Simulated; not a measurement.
# Pt3La3Mg3, PBE: a self-consistent calculation at fixed positions

Program: an electronic-structure code (development build), plane waves with its own PAW datasets. The cell is a known structure type with other elements put in, at an estimated volume. It was generated, and needn't be a real material.

## Input

Lengths are in Å, energies in eV and positions fractional. Keys for the starting density, mixing and convergence are left out.

```yaml
crystal:
  lattice:
    - [7.540608, 0.0, 0.0]
    - [-3.770304, 6.530363, 0.0]
    - [0.0, 0.0, 4.132943]
  atoms:
    - { symbol: Pt, position: [0.0, 0.0, 0.0] }
    - { symbol: La, position: [0.41444, 0.0, 0.0] }
    - { symbol: La, position: [0.58556, 0.58556, 0.0] }
    - { symbol: La, position: [0.0, 0.41444, 0.0] }
    - { symbol: Mg, position: [0.7612, 0.0, 0.5] }
    - { symbol: Mg, position: [0.2388, 0.2388, 0.5] }
    - { symbol: Mg, position: [0.0, 0.7612, 0.5] }
    - { symbol: Pt, position: [0.6667, 0.3333, 0.5] }
    - { symbol: Pt, position: [0.3333, 0.6667, 0.5] }
kpoints:
  mp_grid: { grid: [3, 3, 4], shift: [0.0, 0.0, 0.5] }
magnetization:
  spin_polarized: false
scf:
  occupations: { method: gaussian, width: 0.0227 }
  lower_state_search: "off"
hamiltonian:
  pseudopotentials: { kind: paw }
  xc: pbe
basis:
  ecutwfc: 420
```

## Result

- Free energy: -62098.6920 eV per cell, -6899.8547 eV per atom (its zero depends on the PAW datasets)
- Energy extrapolated to zero smearing: -62098.6899 eV per cell
- Valence electrons: 117
- k-points at the start of the run: 8
- Spin: not polarised

Electrons near each atom are the smooth valence density's integral over a sphere (radii in Å: Pt 1.40, La 1.40, Mg 1.40). The spheres may overlap, only waves up to 11 Å⁻¹ are summed, and the values aren't ionic charges.

| Atom | Electrons |
|---|---|
| Pt 1 | 17.07 |
| La 2 | 8.28 |
| La 3 | 8.28 |
| La 4 | 8.28 |
| Mg 5 | 9.09 |
| Mg 6 | 9.10 |
| Mg 7 | 9.09 |
| Pt 8 | 17.02 |
| Pt 9 | 17.02 |

Long-wave Fourier components of the smooth valence density, as the integral over the cell of the density times exp(-iG·r), in electrons:

| h k l | d, Å | Re | Im |
|---|---|---|---|
| 0 1 0 | 6.530 | 4.20 | 0.00 |
| 1 0 0 | 6.530 | 4.20 | 0.00 |
| 1 -1 0 | 6.530 | 4.18 | 0.00 |
| 0 0 1 | 4.133 | -19.4 | 0.00 |
| 1 1 0 | 3.770 | 25.5 | 3.89 |
| 1 -2 0 | 3.770 | 25.5 | 3.89 |
| 2 -1 0 | 3.770 | 25.5 | -3.89 |
| 0 1 1 | 3.492 | 12.5 | 0.00 |
| 0 1 -1 | 3.492 | 12.5 | 0.00 |
| 1 0 1 | 3.492 | 12.5 | 0.00 |
| 1 0 -1 | 3.492 | 12.5 | 0.00 |
| 1 -1 1 | 3.492 | 12.5 | 0.00 |
| 1 -1 -1 | 3.492 | 12.5 | 0.00 |
| 0 2 0 | 3.265 | 1.74 | 0.00 |

This state isn't known to be the ground state.
